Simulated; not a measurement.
# BiNaF6, PBE: a self-consistent calculation at fixed positions

Program: an electronic-structure code (development build), plane waves with its own PAW datasets. The cell is strained, with displaced atoms. It was generated, and needn't be a real material.

## Input

Lengths are in Å, energies in eV and positions fractional. Keys for the starting density, mixing and convergence are left out.

```yaml
crystal:
  lattice:
    - [5.492269, 0.076653, -0.007972]
    - [-2.679751, 4.671788, 0.059163]
    - [-0.051623, -3.081192, 4.922041]
  atoms:
    - { symbol: Bi, position: [0.007924, 0.997629, 0.000469] }
    - { symbol: Na, position: [0.500866, 0.994601, 0.50035] }
    - { symbol: F, position: [0.400163, 0.211277, 0.242232] }
    - { symbol: F, position: [0.032716, 0.42956, 0.241519] }
    - { symbol: F, position: [0.815904, 0.842019, 0.24177] }
    - { symbol: F, position: [0.611927, 0.795139, 0.766198] }
    - { symbol: F, position: [0.963459, 0.57106, 0.758476] }
    - { symbol: F, position: [0.184618, 0.16026, 0.761775] }
kpoints:
  mp_grid: { grid: [4, 5, 4], shift: [0.5, 0.0, 0.5] }
magnetization:
  spin_polarized: false
scf:
  occupations: { method: fermi_dirac }
  lower_state_search: "off"
hamiltonian:
  pseudopotentials: { kind: paw }
  xc: pbe
basis:
  ecutwfc: 420
```

## Result

- Free energy: -18733.4404 eV per cell, -2341.6801 eV per atom (its zero depends on the PAW datasets)
- Energy extrapolated to zero smearing: -18733.4404 eV per cell
- Valence electrons: 66
- k-points at the start of the run: 40
- Spin: not polarised

Electrons near each atom are the smooth valence density's integral over a sphere (radii in Å: Bi 1.40, Na 1.40, F 0.96). The spheres may overlap, only waves up to 11 Å⁻¹ are summed, and the values aren't ionic charges.

| Atom | Electrons |
|---|---|
| Bi 1 | 13.35 |
| Na 2 | 8.16 |
| F 3 | 6.69 |
| F 4 | 6.67 |
| F 5 | 6.69 |
| F 6 | 6.69 |
| F 7 | 6.70 |
| F 8 | 6.69 |

Long-wave Fourier components of the smooth valence density, as the integral over the cell of the density times exp(-iG·r), in electrons:

| h k l | d, Å | Re | Im |
|---|---|---|---|
| 0 0 1 | 4.958 | 5.83 | -0.06 |
| 1 0 0 | 4.582 | 10.6 | 0.05 |
| 1 -1 0 | 4.489 | 10.4 | -0.51 |
| 0 1 -1 | 4.458 | 10.0 | -0.07 |
| 0 1 0 | 4.021 | 15.8 | 0.30 |
| 1 0 -1 | 4.018 | 16.2 | -0.60 |
| 1 -1 1 | 3.939 | 15.7 | -0.37 |
| 1 0 1 | 2.953 | 15.3 | -0.13 |
| 1 -1 -1 | 2.934 | 16.2 | -0.74 |
| 0 1 -2 | 2.885 | 16.0 | 0.24 |
| 1 1 -1 | 2.758 | -0.53 | 0.18 |
| 2 -1 0 | 2.745 | 0.35 | -0.75 |
| 1 -2 1 | 2.692 | -0.70 | -1.25 |
| 0 1 1 | 2.542 | -5.21 | 0.15 |

This state isn't known to be the ground state.
